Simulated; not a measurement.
# K2Os2O8, a composed functional: a self-consistent calculation at fixed positions

Program: an electronic-structure code (development build), plane waves with its own PAW datasets. The cell is a known structure type with other elements put in, at an estimated volume. It was generated, and needn't be a real material.

## Input

Lengths are in Å, energies in eV and positions fractional. Keys for the starting density, mixing and convergence are left out.

```yaml
crystal:
  lattice:
    - [0.0, 5.577809, 0.0]
    - [5.577809, 0.0, 0.0]
    - [2.788904, 2.788904, -6.212662]
  atoms:
    - { symbol: K, position: [0.115, 0.365, 0.27] }
    - { symbol: K, position: [0.865, 0.615, 0.77] }
    - { symbol: Os, position: [0.375, 0.125, 0.75] }
    - { symbol: Os, position: [0.625, 0.875, 0.25] }
    - { symbol: O, position: [0.4182, 0.2687, 0.906] }
    - { symbol: O, position: [0.7687, 0.6758, 0.406] }
    - { symbol: O, position: [0.1758, 0.8253, 0.906] }
    - { symbol: O, position: [0.3253, 0.9182, 0.406] }
    - { symbol: O, position: [0.5818, 0.7313, 0.094] }
    - { symbol: O, position: [0.2313, 0.3242, 0.594] }
    - { symbol: O, position: [0.8242, 0.1747, 0.094] }
    - { symbol: O, position: [0.6747, 0.0818, 0.594] }
kpoints:
  mp_grid: { grid: [4, 4, 3], shift: [0.0, 0.0, 0.5] }
magnetization:
  spin_polarized: false
scf:
  occupations: { method: fermi_dirac }
  lower_state_search: "off"
hamiltonian:
  pseudopotentials: { kind: paw }
  xc: { exchange: r2scan, correlation: pbe }
basis:
  ecutwfc: 500
```

## Result

- Free energy: -30420.4130 eV per cell, -2535.0344 eV per atom (its zero depends on the PAW datasets)
- Energy extrapolated to zero smearing: -30420.2399 eV per cell
- Valence electrons: 98
- k-points at the start of the run: 26
- Spin: not polarised

Electrons near each atom are the smooth valence density's integral over a sphere (radii in Å: K 1.40, Os 1.40, O 0.95). The spheres may overlap, only waves up to 11 Å⁻¹ are summed, and the values aren't ionic charges.

| Atom | Electrons |
|---|---|
| K 1 | 7.86 |
| K 2 | 7.86 |
| Os 3 | 17.02 |
| Os 4 | 17.02 |
| O 5 | 5.80 |
| O 6 | 5.80 |
| O 7 | 5.80 |
| O 8 | 5.80 |
| O 9 | 5.81 |
| O 10 | 5.81 |
| O 11 | 5.81 |
| O 12 | 5.81 |

Long-wave Fourier components of the smooth valence density, as its integral over the cell times exp(-iG·r), in electrons:

| h k l | d, Å | Re | Im |
|---|---|---|---|
| 0 1 0 | 5.089 | 16.0 | -0.62 |
| 0 1 1 | 5.089 | 16.0 | 0.62 |
| 1 0 0 | 5.089 | -16.0 | 0.62 |
| 1 0 1 | 5.089 | 16.0 | 0.62 |
| 1 1 2 | 3.330 | 32.8 | -1.38 |
| 1 -1 1 | 3.330 | 32.8 | -1.38 |
| 1 -1 -1 | 3.330 | -32.8 | -1.38 |
| 1 1 0 | 3.330 | -32.8 | -1.38 |
| 0 1 2 | 3.325 | -14.4 | -1.47 |
| 0 1 -1 | 3.325 | -14.4 | 1.47 |
| 1 0 2 | 3.325 | 14.4 | 1.47 |
| 1 0 -1 | 3.325 | -14.4 | 1.47 |
| 0 0 2 | 3.106 | -14.4 | 2.59 |
| 0 2 1 | 2.789 | 10.7 | 0.00 |

This state isn't known to be the ground state.
